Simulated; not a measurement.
# Ga8P8, r2SCAN: a self-consistent calculation at fixed positions

Program: an electronic-structure code (development build), plane waves with its own PAW datasets. The cell is strained, with displaced atoms. It was generated, and needn't be a real material.

## Input

Lengths are in Å, energies in eV and positions fractional. Keys for the starting density, mixing and convergence are left out.

```yaml
crystal:
  lattice:
    - [-2.76236, 5.421893, 2.751341]
    - [5.663645, 0.01263, 5.616349]
    - [2.519572, 5.166475, -2.483293]
  atoms:
    - { symbol: Ga, position: [0.008357, 0.973632, 0.97906] }
    - { symbol: Ga, position: [0.987663, 0.472904, 0.055246] }
    - { symbol: Ga, position: [0.55176, 0.52948, 0.48021] }
    - { symbol: Ga, position: [0.493636, 0.742463, 0.000488] }
    - { symbol: Ga, position: [0.515281, 0.981057, 0.456374] }
    - { symbol: Ga, position: [0.495575, 0.239902, 0.989799] }
    - { symbol: Ga, position: [0.003051, 0.234575, 0.521444] }
    - { symbol: Ga, position: [0.998228, 0.7672, 0.54448] }
    - { symbol: P, position: [0.178342, 0.232653, 0.118185] }
    - { symbol: P, position: [0.126835, 0.740739, 0.125977] }
    - { symbol: P, position: [0.626286, 0.738684, 0.630777] }
    - { symbol: P, position: [0.621447, 0.958291, 0.109514] }
    - { symbol: P, position: [0.608262, 0.243322, 0.629076] }
    - { symbol: P, position: [0.658109, 0.507991, 0.10883] }
    - { symbol: P, position: [0.110616, 0.520817, 0.625221] }
    - { symbol: P, position: [0.176129, 0.959704, 0.611444] }
kpoints:
  mp_grid: { grid: [3, 3, 3], shift: [0.0, 0.0, 0.5] }
magnetization:
  spin_polarized: false
scf:
  occupations: { method: cold, width: 0.0389 }
  lower_state_search: "off"
hamiltonian:
  pseudopotentials: { kind: paw }
  xc: r2scan
basis:
  ecutwfc: 500
```

## Result

- Free energy: -36396.8173 eV per cell, -2274.8011 eV per atom (its zero depends on the PAW datasets)
- Energy extrapolated to zero smearing: -36396.8173 eV per cell
- Valence electrons: 144
- k-points at the start of the run: 14
- Spin: not polarised

Electrons near each atom are the smooth valence density's integral over a sphere (radii in Å: Ga 1.40, P 1.39). The spheres may overlap, only waves up to 11 Å⁻¹ are summed, and the values aren't ionic charges.

| Atom | Electrons |
|---|---|
| Ga 1 | 12.28 |
| Ga 2 | 12.30 |
| Ga 3 | 12.47 |
| Ga 4 | 12.66 |
| Ga 5 | 12.62 |
| Ga 6 | 12.63 |
| Ga 7 | 11.97 |
| Ga 8 | 12.65 |
| P 9 | 4.91 |
| P 10 | 4.68 |
| P 11 | 5.06 |
| P 12 | 5.04 |
| P 13 | 4.70 |
| P 14 | 4.89 |
| P 15 | 4.54 |
| P 16 | 5.13 |

Long-wave Fourier components of the smooth valence density, as its integral over the cell times exp(-iG·r), in electrons:

| h k l | d, Å | Re | Im |
|---|---|---|---|
| 0 1 0 | 7.976 | 2.56 | 6.67 |
| 1 0 0 | 6.280 | -0.87 | 3.02 |
| 0 0 1 | 5.888 | 0.77 | -0.89 |
| 1 0 1 | 5.285 | -0.78 | 0.92 |
| 1 -1 0 | 4.947 | 1.21 | -3.42 |
| 1 1 0 | 4.921 | -1.48 | -7.53 |
| 0 1 1 | 4.758 | -2.40 | 0.51 |
| 0 1 -1 | 4.717 | -0.09 | -6.61 |
| 1 1 1 | 4.413 | -5.81 | 11.6 |
| 1 -1 1 | 4.398 | 2.56 | 3.67 |
| 0 2 0 | 3.988 | -2.28 | 3.64 |
| 1 0 -1 | 3.712 | -2.11 | -8.59 |
| 1 -1 -1 | 3.377 | -4.50 | -6.58 |
| 1 -2 0 | 3.375 | 0.89 | -3.67 |

This state isn't known to be the ground state.
